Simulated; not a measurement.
# BaSm2O4, a composed functional: a self-consistent calculation at fixed positions

Program: an electronic-structure code (development build), plane waves with its own PAW datasets. The system is an isolated atom, molecule or cluster in a periodic box.

## Input

Lengths are in Å, energies in eV and positions fractional. Keys for the starting density, mixing and convergence are left out.

```yaml
crystal:
  lattice:
    - [12.293091, 0.0, 0.0]
    - [0.0, 12.293091, 0.0]
    - [0.0, 0.0, 12.293091]
  atoms:
    - { symbol: Ba, position: [0.5, 0.5, 0.5] }
    - { symbol: Sm, position: [0.336991464, 0.663008536, 0.663008536], spin: 5 }
    - { symbol: O, position: [0.336991464, 0.663008536, 0.490219488] }
    - { symbol: O, position: [0.509780512, 0.663008536, 0.663008536] }
    - { symbol: O, position: [0.336991464, 0.490219488, 0.663008536] }
    - { symbol: Sm, position: [0.663008536, 0.336991464, 0.663008536], spin: 5 }
    - { symbol: O, position: [0.663008536, 0.336991464, 0.490219488] }
kpoints:
  mp_grid: { grid: [1, 1, 1], shift: [0.0, 0.0, 0.0] }
magnetization:
  spin_polarized: true
scf:
  occupations: { method: fermi_dirac, width: 0.0229 }
hamiltonian:
  pseudopotentials: { kind: paw }
  xc: { exchange: r2scan, correlation: pbe }
basis:
  ecutwfc: 500
```

## Result

- Free energy: -24749.5573 eV per cell, -3535.6510 eV per atom (its zero depends on the PAW datasets)
- Energy extrapolated to zero smearing: -24749.5572 eV per cell
- Valence electrons: 66
- k-points at the start of the run: 1
- Spin: collinear
- Total spin moment of the cell: about 10.0 μB

Electrons near each atom are the smooth valence density's integral over a sphere (radii in Å: Ba 1.40, Sm 1.40, O 0.95). The spheres may overlap, only waves up to 11 Å⁻¹ are summed, and the values aren't ionic charges. The spin moments are the program's own, from other spheres that don't overlap.

| Atom | Electrons | Spin moment, μB |
|---|---|---|
| Ba 1 | 7.33 | 0.02 |
| Sm 2 | 14.01 | 4.84 |
| O 3 | 5.53 | -0.47 |
| O 4 | 5.54 | -0.37 |
| O 5 | 5.54 | -0.37 |
| Sm 6 | 13.96 | 5.55 |
| O 7 | 5.58 | -0.17 |

Long-wave Fourier components of the smooth valence density, as its integral over the cell times exp(-iG·r), in electrons:

| h k l | d, Å | Re | Im |
|---|---|---|---|
| 0 0 1 | 12.293 | -43.5 | 35.1 |
| 0 1 0 | 12.293 | -40.4 | 5.03 |
| 1 0 0 | 12.293 | -40.4 | -5.03 |
| 0 1 1 | 8.693 | 23.0 | -23.0 |
| 0 1 -1 | 8.693 | 31.5 | 17.9 |
| 1 0 1 | 8.693 | 31.5 | -17.9 |
| 1 0 -1 | 8.693 | 23.0 | 23.0 |
| 1 1 0 | 8.693 | 54.7 | 0.00 |
| 1 -1 0 | 8.693 | -3.37 | 10.4 |
| 1 1 1 | 7.097 | -37.1 | 27.2 |
| 1 1 -1 | 7.097 | -37.1 | -27.2 |
| 1 -1 1 | 7.097 | -7.73 | -8.99 |
| 1 -1 -1 | 7.097 | 9.79 | -1.39 |
| 0 0 2 | 6.146 | 1.78 | -32.4 |

This state isn't known to be the ground state.
